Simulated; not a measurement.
# Dy2Ru2As2O2, PBE: a self-consistent calculation at fixed positions

Program: an electronic-structure code (development build), plane waves with its own PAW datasets. The cell is disordered. It was generated, and needn't be a real material.

## Input

Lengths are in Å, energies in eV and positions fractional. Keys for the starting density, mixing and convergence are left out.

```yaml
crystal:
  lattice:
    - [5.55966, 0.695437, -0.201648]
    - [-0.254074, 4.294791, 0.820037]
    - [1.021772, 0.382791, 5.846437]
  atoms:
    - { symbol: Dy, position: [0.02248, 0.111283, 0.900086] }
    - { symbol: Dy, position: [0.293947, 0.763216, 0.536595] }
    - { symbol: Ru, position: [0.185423, 0.38461, 0.238913] }
    - { symbol: Ru, position: [0.568635, 0.196212, 0.706004] }
    - { symbol: As, position: [0.717022, 0.643477, 0.849364] }
    - { symbol: As, position: [0.72113, 0.059939, 0.319724] }
    - { symbol: O, position: [0.821545, 0.586541, 0.173919] }
    - { symbol: O, position: [0.384678, 0.992156, 0.1099] }
kpoints:
  mp_grid: { grid: [3, 4, 3], shift: [0.0, 0.0, 0.0] }
magnetization:
  spin_polarized: false
scf:
  occupations: { method: fermi_dirac }
  lower_state_search: "off"
hamiltonian:
  pseudopotentials: { kind: paw }
  xc: pbe
basis:
  ecutwfc: 420
```

## Result

- Free energy: -43805.2445 eV per cell, -5475.6556 eV per atom (its zero depends on the PAW datasets)
- Energy extrapolated to zero smearing: -43804.5030 eV per cell
- Valence electrons: 114
- k-points at the start of the run: 19
- Spin: not polarised

Electrons near each atom are the smooth valence density's integral over a sphere (radii in Å: Dy 1.40, Ru 1.40, As 1.40, O 0.95). The spheres may overlap, only waves up to 11 Å⁻¹ are summed, and the values aren't ionic charges.

| Atom | Electrons |
|---|---|
| Dy 1 | 18.06 |
| Dy 2 | 18.05 |
| Ru 3 | 14.87 |
| Ru 4 | 15.15 |
| As 5 | 14.23 |
| As 6 | 13.92 |
| O 7 | 5.52 |
| O 8 | 5.49 |

Long-wave Fourier components of the smooth valence density, as its integral over the cell times exp(-iG·r), in electrons:

| h k l | d, Å | Re | Im |
|---|---|---|---|
| 0 0 1 | 5.726 | 3.25 | 3.90 |
| 1 0 0 | 5.547 | -1.63 | 1.38 |
| 1 0 1 | 4.280 | 8.92 | 4.75 |
| 0 1 0 | 4.253 | 12.5 | -6.46 |
| 0 1 1 | 3.871 | -4.08 | -6.62 |
| 1 0 -1 | 3.743 | 24.1 | 17.8 |
| 1 1 0 | 3.416 | 1.20 | -3.55 |
| 1 1 1 | 3.356 | -2.07 | -2.16 |
| 1 -1 0 | 3.336 | -5.13 | 9.05 |
| 0 1 -1 | 3.089 | 2.86 | -13.0 |
| 1 -1 -1 | 3.019 | 10.9 | -12.5 |
| 0 0 2 | 2.863 | -13.1 | 9.05 |
| 2 0 0 | 2.774 | -18.7 | -9.99 |
| 1 -1 1 | 2.763 | 42.0 | 3.08 |

This state isn't known to be the ground state.
